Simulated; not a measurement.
# W3Se4, PBE: a self-consistent calculation at fixed positions

Program: an electronic-structure code (development build), plane waves with its own PAW datasets. The cell is a known structure type with other elements put in, at an estimated volume. It was generated, and needn't be a real material.

## Input

Lengths are in Å, energies in eV and positions fractional. Keys for the starting density, mixing and convergence are left out.

```yaml
crystal:
  lattice:
    - [0.0, 3.74417, 0.0]
    - [6.219167, 0.0, 0.0]
    - [-2.948446, 1.872085, -6.153709]
  atoms:
    - { symbol: W, position: [0.0, 0.0, 0.0] }
    - { symbol: W, position: [0.263, 0.725, 0.474] }
    - { symbol: W, position: [0.737, 0.275, 0.526] }
    - { symbol: Se, position: [0.3635, 0.9915, 0.273] }
    - { symbol: Se, position: [0.6365, 0.0085, 0.727] }
    - { symbol: Se, position: [0.876, 0.444, 0.248] }
    - { symbol: Se, position: [0.124, 0.556, 0.752] }
kpoints:
  mp_grid: { grid: [5, 3, 3], shift: [0.0, 0.5, 0.5] }
magnetization:
  spin_polarized: false
scf:
  occupations: { method: cold, width: 0.0201 }
  lower_state_search: "off"
hamiltonian:
  pseudopotentials: { kind: paw }
  xc: pbe
basis:
  ecutwfc: 420
```

## Result

- Free energy: -53028.6319 eV per cell, -7575.5188 eV per atom (its zero depends on the PAW datasets)
- Energy extrapolated to zero smearing: -53028.6320 eV per cell
- Valence electrons: 106
- k-points at the start of the run: 23
- Spin: not polarised

Electrons near each atom are the smooth valence density's integral over a sphere (radii in Å: W 1.40, Se 1.40). The spheres may overlap, only waves up to 11 Å⁻¹ are summed, and the values aren't ionic charges.

| Atom | Electrons |
|---|---|
| W 1 | 12.40 |
| W 2 | 12.43 |
| W 3 | 12.43 |
| Se 4 | 15.31 |
| Se 5 | 15.31 |
| Se 6 | 15.32 |
| Se 7 | 15.32 |

Long-wave Fourier components of the smooth valence density, as its integral over the cell times exp(-iG·r), in electrons:

| h k l | d, Å | Re | Im |
|---|---|---|---|
| 0 0 1 | 6.154 | -15.2 | 0.00 |
| 0 1 0 | 5.609 | 9.44 | 0.00 |
| 0 1 -1 | 5.492 | 15.0 | 0.00 |
| 1 0 0 | 3.582 | 8.68 | 0.00 |
| 1 0 1 | 3.582 | 8.67 | 0.00 |
| 0 1 1 | 3.466 | 3.25 | 0.00 |
| 0 1 -2 | 3.384 | 11.2 | 0.00 |
| 1 1 0 | 3.207 | 0.08 | 0.00 |
| 1 -1 1 | 3.207 | 0.09 | 0.00 |
| 0 2 -1 | 3.108 | 2.84 | 0.00 |
| 0 0 2 | 3.077 | -21.4 | 0.00 |
| 1 1 1 | 2.860 | -40.2 | 0.00 |
| 1 -1 0 | 2.860 | -40.2 | 0.00 |
| 1 1 -1 | 2.829 | 30.2 | 0.00 |

This state isn't known to be the ground state.
